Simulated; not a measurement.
# Cl4Be, r2SCAN: a self-consistent calculation at fixed positions

Program: an electronic-structure code (development build), plane waves with its own PAW datasets. The cell is a crystal's, with a point defect. It was generated, and needn't be a real material.

## Input

Lengths are in Å, energies in eV and positions fractional. Keys for the starting density, mixing and convergence are left out.

```yaml
crystal:
  lattice:
    - [0.002327, -0.011096, 5.237993]
    - [5.417306, -0.010934, 0.002352]
    - [2.697345, 5.001186, -2.62823]
  atoms:
    - { symbol: Cl, position: [0.124525, 0.102425, 0.235714] }
    - { symbol: Cl, position: [0.873392, 0.913661, 0.771206] }
    - { symbol: Cl, position: [0.381525, 0.327377, 0.78003] }
    - { symbol: Cl, position: [0.609704, 0.672688, 0.225364] }
    - { symbol: Be, position: [0.238961, 0.990656, 0.991972] }
kpoints:
  mp_grid: { grid: [4, 4, 4], shift: [0.5, 0.0, 0.5] }
magnetization:
  spin_polarized: false
scf:
  occupations: { method: gaussian, width: 0.135 }
  lower_state_search: "off"
hamiltonian:
  pseudopotentials: { kind: paw }
  xc: r2scan
basis:
  ecutwfc: 500
```

## Result

- Free energy: -4430.0266 eV per cell, -886.0053 eV per atom (its zero depends on the PAW datasets)
- Energy extrapolated to zero smearing: -4429.9592 eV per cell
- Valence electrons: 30
- k-points at the start of the run: 32
- Spin: not polarised

Electrons near each atom are the smooth valence density's integral over a sphere (radii in Å: Cl 1.28, Be 1.31). The spheres may overlap, only waves up to 11 Å⁻¹ are summed, and the values aren't ionic charges.

| Atom | Electrons |
|---|---|
| Cl 1 | 6.02 |
| Cl 2 | 6.08 |
| Cl 3 | 6.04 |
| Cl 4 | 6.05 |
| Be 5 | 2.26 |

Long-wave Fourier components of the smooth valence density, as its integral over the cell times exp(-iG·r), in electrons:

| h k l | d, Å | Re | Im |
|---|---|---|---|
| 0 0 1 | 5.001 | 4.19 | -0.01 |
| 0 1 0 | 4.772 | 4.86 | -0.38 |
| 0 1 1 | 4.755 | 4.51 | 0.32 |
| 1 0 -1 | 4.648 | 0.10 | -1.17 |
| 1 0 0 | 4.632 | -0.43 | -1.18 |
| 1 1 0 | 3.767 | -0.26 | -0.86 |
| 1 -1 -1 | 3.764 | 0.92 | -0.62 |
| 1 1 -1 | 3.018 | 13.3 | -0.35 |
| 1 -1 -2 | 3.008 | -13.2 | -1.54 |
| 1 -1 0 | 3.007 | 13.2 | 0.09 |
| 1 1 1 | 3.001 | -13.3 | -0.09 |
| 0 1 -1 | 2.845 | -1.58 | -0.22 |
| 0 1 2 | 2.834 | -0.89 | 0.48 |
| 1 0 -2 | 2.818 | -0.28 | -0.37 |

This state isn't known to be the ground state.
